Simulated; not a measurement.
# Ru2Ca2In4, PBEsol: a self-consistent calculation at fixed positions

Program: an electronic-structure code (development build), plane waves with its own PAW datasets. The cell is a known structure type with other elements put in, then strained and with its atoms displaced. It was generated, and needn't be a real material.

## Input

Lengths are in Å, energies in eV and positions fractional. Keys for the starting density, mixing and convergence are left out.

```yaml
crystal:
  lattice:
    - [4.488205, -0.041436, -0.018419]
    - [2.293915, -5.314026, -0.036682]
    - [0.030887, -0.038322, -7.446262]
  atoms:
    - { symbol: Ru, position: [0.793807, 0.418298, 0.746596] }
    - { symbol: Ru, position: [0.205558, 0.577971, 0.254602] }
    - { symbol: Ca, position: [0.053812, 0.867409, 0.749873] }
    - { symbol: Ca, position: [0.949795, 0.12868, 0.249585] }
    - { symbol: In, position: [0.350588, 0.286727, 0.936301] }
    - { symbol: In, position: [0.637303, 0.716865, 0.448772] }
    - { symbol: In, position: [0.636479, 0.720285, 0.052659] }
    - { symbol: In, position: [0.369503, 0.273795, 0.54919] }
kpoints:
  mp_grid: { grid: [5, 4, 3], shift: [0.0, 0.0, 0.0] }
magnetization:
  spin_polarized: false
scf:
  occupations: { method: fermi_dirac }
  lower_state_search: "off"
hamiltonian:
  pseudopotentials: { kind: paw }
  xc: pbesol
basis:
  ecutwfc: 420
```

## Result

- Free energy: -37323.6612 eV per cell, -4665.4577 eV per atom (its zero depends on the PAW datasets)
- Energy extrapolated to zero smearing: -37323.5630 eV per cell
- Valence electrons: 104
- k-points at the start of the run: 31
- Spin: not polarised

Electrons near each atom are the smooth valence density's integral over a sphere (radii in Å: Ru 1.40, Ca 1.40, In 1.40). The spheres may overlap, only waves up to 11 Å⁻¹ are summed, and the values aren't ionic charges.

| Atom | Electrons |
|---|---|
| Ru 1 | 15.13 |
| Ru 2 | 15.11 |
| Ca 3 | 8.49 |
| Ca 4 | 8.48 |
| In 5 | 11.60 |
| In 6 | 11.61 |
| In 7 | 11.58 |
| In 8 | 11.62 |

Long-wave Fourier components of the smooth valence density, as its integral over the cell times exp(-iG·r), in electrons:

| h k l | d, Å | Re | Im |
|---|---|---|---|
| 0 0 1 | 7.446 | -1.13 | 0.62 |
| 0 1 0 | 5.292 | -21.2 | -0.16 |
| 0 1 1 | 4.335 | 14.3 | 0.32 |
| 0 1 -1 | 4.293 | -14.1 | 0.47 |
| 1 1 0 | 4.159 | -6.02 | -0.23 |
| 1 0 0 | 4.104 | -4.51 | -0.35 |
| 0 0 2 | 3.723 | -8.47 | 1.24 |
| 1 1 1 | 3.649 | 6.55 | -0.53 |
| 1 1 -1 | 3.614 | -7.05 | -0.28 |
| 1 0 1 | 3.600 | -7.82 | -0.62 |
| 1 0 -1 | 3.589 | 9.32 | -0.11 |
| 0 1 2 | 3.060 | 5.54 | -0.17 |
| 0 1 -2 | 3.030 | 4.28 | 1.51 |
| 1 2 0 | 2.799 | 15.7 | 0.16 |

This state isn't known to be the ground state.
